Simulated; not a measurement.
# F6TiTl, RPBE with spin-orbit coupling: a self-consistent calculation at fixed positions

Program: an electronic-structure code (development build), plane waves with its own PAW datasets. The cell is a known structure type with other elements put in, then strained and with its atoms displaced. It was generated, and needn't be a real material.

## Input

Lengths are in Å, energies in eV and positions fractional. Keys for the starting density, mixing and convergence are left out.

```yaml
crystal:
  lattice:
    - [-0.095946, 4.184049, 4.235583]
    - [4.121915, -0.004549, 4.144186]
    - [4.069285, 4.040022, 0.048081]
  atoms:
    - { symbol: F, position: [0.787971, 0.217971, 0.211589] }
    - { symbol: F, position: [0.212133, 0.793271, 0.198093] }
    - { symbol: F, position: [0.227316, 0.802329, 0.783726] }
    - { symbol: F, position: [0.794979, 0.210015, 0.784214] }
    - { symbol: F, position: [0.186661, 0.216456, 0.797204] }
    - { symbol: F, position: [0.770367, 0.791346, 0.237735] }
    - { symbol: Ti, position: [0.007118, 0.988469, 0.992384], spin: 1, spin_axis: [0.70963, 0.70453, 0.00838] }
    - { symbol: Tl, position: [0.488112, 0.504272, 0.49226] }
kpoints:
  mp_grid: { grid: [4, 4, 4], shift: [0.5, 0.5, 0.5] }
magnetization:
  noncollinear: true
  spin_orbit: true
scf:
  occupations: { method: methfessel_paxton, width: 0.0394 }
hamiltonian:
  pseudopotentials: { kind: paw_fr }
  xc: rpbe
basis:
  ecutwfc: 420
```

## Result

- Free energy: -18864.3012 eV per cell, -2358.0377 eV per atom (its zero depends on the PAW datasets)
- Energy extrapolated to zero smearing: -18864.3013 eV per cell
- Valence electrons: 67
- k-points at the start of the run: 64
- Spin: spinor wavefunctions, with every site's spin moment under 0.01 μB

Electrons near each atom are the smooth valence density's integral over a sphere (radii in Å: F 0.96, Ti 1.40, Tl 1.40). The spheres may overlap, only waves up to 11 Å⁻¹ are summed, and the values aren't ionic charges.

| Atom | Electrons |
|---|---|
| F 1 | 6.74 |
| F 2 | 6.83 |
| F 3 | 6.85 |
| F 4 | 6.79 |
| F 5 | 6.81 |
| F 6 | 6.75 |
| Ti 7 | 14.82 |
| Tl 8 | 11.02 |

Long-wave Fourier components of the smooth valence density, as its integral over the cell times exp(-iG·r), in electrons:

| h k l | d, Å | Re | Im |
|---|---|---|---|
| 1 0 0 | 4.909 | 8.72 | -0.78 |
| 0 1 0 | 4.768 | 9.28 | 0.52 |
| 1 1 1 | 4.760 | 10.8 | -0.54 |
| 0 0 1 | 4.686 | 8.28 | -0.10 |
| 1 1 0 | 4.164 | 31.5 | -2.33 |
| 0 1 1 | 4.141 | 31.3 | 0.63 |
| 1 0 1 | 4.111 | 31.5 | 0.66 |
| 2 1 1 | 2.975 | 6.03 | -1.42 |
| 1 -1 0 | 2.971 | 5.31 | 1.57 |
| 1 0 -1 | 2.950 | 5.17 | -3.06 |
| 1 2 1 | 2.922 | 6.17 | 3.34 |
| 0 1 -1 | 2.878 | 5.20 | -1.39 |
| 1 1 2 | 2.867 | 5.55 | 0.69 |
| 2 1 0 | 2.545 | -2.43 | -2.86 |

This state isn't known to be the ground state.
